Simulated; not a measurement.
# Zn8Br4N4, a composed functional: a self-consistent calculation at fixed positions

Program: an electronic-structure code (development build), plane waves with its own PAW datasets. The cell is a known structure type with other elements put in, then strained and with its atoms displaced. It was generated, and needn't be a real material.

## Input

Lengths are in Å, energies in eV and positions fractional. Keys for the starting density, mixing and convergence are left out.

```yaml
crystal:
  lattice:
    - [6.345725, -0.004444, -0.002391]
    - [-0.005354, 7.659009, 0.005801]
    - [-0.002314, 0.00466, 6.154131]
  atoms:
    - { symbol: Zn, position: [0.3712, 0.318382, 0.67516] }
    - { symbol: Zn, position: [0.649378, 0.672826, 0.183179] }
    - { symbol: Zn, position: [0.110997, 0.85313, 0.192763] }
    - { symbol: Zn, position: [0.878794, 0.181773, 0.674116] }
    - { symbol: Zn, position: [0.026614, 0.442456, 0.333433] }
    - { symbol: Zn, position: [0.971259, 0.562216, 0.823284] }
    - { symbol: Zn, position: [0.461552, 0.952732, 0.818613] }
    - { symbol: Zn, position: [0.509759, 0.051046, 0.311686] }
    - { symbol: Br, position: [0.568305, 0.630407, 0.633528] }
    - { symbol: Br, position: [0.41785, 0.369296, 0.135697] }
    - { symbol: Br, position: [0.938012, 0.122462, 0.118643] }
    - { symbol: Br, position: [0.072207, 0.870699, 0.628182] }
    - { symbol: "N", position: [0.053932, 0.378094, 0.631651] }
    - { symbol: "N", position: [0.923646, 0.609438, 0.133399] }
    - { symbol: "N", position: [0.432625, 0.873261, 0.123918] }
    - { symbol: "N", position: [0.565995, 0.128526, 0.622843] }
kpoints:
  mp_grid: { grid: [3, 3, 3], shift: [0.0, 0.0, 0.5] }
magnetization:
  spin_polarized: false
scf:
  occupations: { method: methfessel_paxton, width: 0.0245 }
  lower_state_search: "off"
hamiltonian:
  pseudopotentials: { kind: paw }
  xc: { exchange: { rpw86: 0.26, pbe: 0.74 }, correlation: lyp }
basis:
  ecutwfc: 420
```

## Result

- Free energy: -39332.2851 eV per cell, -2458.2678 eV per atom (its zero depends on the PAW datasets)
- Energy extrapolated to zero smearing: -39332.2851 eV per cell
- Valence electrons: 144
- k-points at the start of the run: 14
- Spin: not polarised

Electrons near each atom are the smooth valence density's integral over a sphere (radii in Å: Zn 1.40, Br 1.40, N 1.02). The spheres may overlap, only waves up to 11 Å⁻¹ are summed, and the values aren't ionic charges.

| Atom | Electrons |
|---|---|
| Zn 1 | 11.38 |
| Zn 2 | 11.55 |
| Zn 3 | 11.26 |
| Zn 4 | 11.48 |
| Zn 5 | 11.67 |
| Zn 6 | 11.54 |
| Zn 7 | 11.51 |
| Zn 8 | 11.59 |
| Br 9 | 6.09 |
| Br 10 | 6.10 |
| Br 11 | 6.13 |
| Br 12 | 6.12 |
| N 13 | 4.92 |
| N 14 | 4.91 |
| N 15 | 4.84 |
| N 16 | 4.85 |

Long-wave Fourier components of the smooth valence density, as its integral over the cell times exp(-iG·r), in electrons:

| h k l | d, Å | Re | Im |
|---|---|---|---|
| 0 1 0 | 7.659 | 1.75 | -1.59 |
| 1 0 0 | 6.346 | 2.45 | -0.58 |
| 0 0 1 | 6.154 | -1.66 | -0.50 |
| 1 -1 0 | 4.890 | -20.6 | -4.76 |
| 1 1 0 | 4.883 | -26.4 | -3.36 |
| 0 1 1 | 4.801 | 19.8 | 18.0 |
| 0 1 -1 | 4.794 | -17.0 | 21.0 |
| 1 0 -1 | 4.420 | -1.37 | 1.83 |
| 1 0 1 | 4.416 | 0.42 | 0.53 |
| 1 -1 -1 | 3.831 | 8.48 | -4.65 |
| 0 2 0 | 3.829 | 8.89 | 0.62 |
| 1 1 1 | 3.826 | -6.47 | -6.27 |
| 1 -1 1 | 3.826 | -5.22 | -11.6 |
| 1 1 -1 | 3.825 | 5.09 | -8.26 |

This state isn't known to be the ground state.
